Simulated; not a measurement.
# Pd3RhAs4Se4, a composed functional: a self-consistent calculation at fixed positions

Program: an electronic-structure code (development build), plane waves with its own PAW datasets. The cell is a crystal's, with a point defect. It was generated, and needn't be a real material.

## Input

Lengths are in Å, energies in eV and positions fractional. Keys for the starting density, mixing and convergence are left out.

```yaml
crystal:
  lattice:
    - [5.874098, 0.217995, 0.083195]
    - [0.217995, 5.85378, 0.033848]
    - [0.083195, 0.033848, 6.055272]
  atoms:
    - { symbol: Pd, position: [0.980354, 0.99701, 0.991044] }
    - { symbol: Rh, position: [0.516473, 0.007225, 0.485311] }
    - { symbol: Pd, position: [0.492178, 0.492254, 0.012107] }
    - { symbol: Pd, position: [0.002724, 0.469828, 0.516697] }
    - { symbol: As, position: [0.607278, 0.621675, 0.603967] }
    - { symbol: As, position: [0.881873, 0.373383, 0.114516] }
    - { symbol: As, position: [0.106792, 0.892914, 0.377478] }
    - { symbol: As, position: [0.371737, 0.119697, 0.88593] }
    - { symbol: Se, position: [0.387367, 0.373417, 0.376549] }
    - { symbol: Se, position: [0.111653, 0.626821, 0.888941] }
    - { symbol: Se, position: [0.868825, 0.110551, 0.613638] }
    - { symbol: Se, position: [0.642794, 0.880371, 0.123753] }
kpoints:
  mp_grid: { grid: [3, 3, 3], shift: [0.5, 0.5, 0.0] }
magnetization:
  spin_polarized: false
scf:
  occupations: { method: gaussian, width: 0.0692 }
  lower_state_search: "off"
hamiltonian:
  pseudopotentials: { kind: paw }
  xc: { exchange: r2scan, correlation: pbe }
total_charge: 1
basis:
  ecutwfc: 500
```

## Result

- Free energy: -68755.1278 eV per cell, -5729.5940 eV per atom (its zero depends on the PAW datasets)
- Energy extrapolated to zero smearing: -68755.1198 eV per cell
- Valence electrons: 194
- k-points at the start of the run: 14
- Spin: not polarised

Electrons near each atom are the smooth valence density's integral over a sphere (radii in Å: Pd 1.40, Rh 1.40, As 1.40, Se 1.40). The spheres may overlap, only waves up to 11 Å⁻¹ are summed, and the values aren't ionic charges.

| Atom | Electrons |
|---|---|
| Pd 1 | 17.83 |
| Rh 2 | 16.62 |
| Pd 3 | 17.55 |
| Pd 4 | 17.52 |
| As 5 | 14.11 |
| As 6 | 14.15 |
| As 7 | 14.07 |
| As 8 | 14.02 |
| Se 9 | 15.39 |
| Se 10 | 15.27 |
| Se 11 | 15.43 |
| Se 12 | 15.33 |

Long-wave Fourier components of the smooth valence density, as its integral over the cell times exp(-iG·r), in electrons:

| h k l | d, Å | Re | Im |
|---|---|---|---|
| 0 0 1 | 6.053 | 1.07 | -2.72 |
| 1 0 0 | 5.860 | 2.37 | 4.99 |
| 0 1 0 | 5.841 | 1.90 | -4.58 |
| 1 1 0 | 4.299 | 2.25 | 7.78 |
| 1 0 1 | 4.269 | 3.81 | 4.23 |
| 0 1 1 | 4.224 | -0.80 | 3.52 |
| 0 1 -1 | 4.183 | 0.64 | 5.33 |
| 1 0 -1 | 4.154 | 0.53 | -7.06 |
| 1 -1 0 | 3.992 | 5.21 | 6.44 |
| 1 1 1 | 3.551 | 15.4 | 4.82 |
| 1 1 -1 | 3.461 | 13.0 | 3.51 |
| 1 -1 1 | 3.351 | 13.6 | -7.91 |
| 1 -1 -1 | 3.315 | 13.8 | 0.98 |
| 0 0 2 | 3.027 | 54.8 | -0.65 |

This state isn't known to be the ground state.
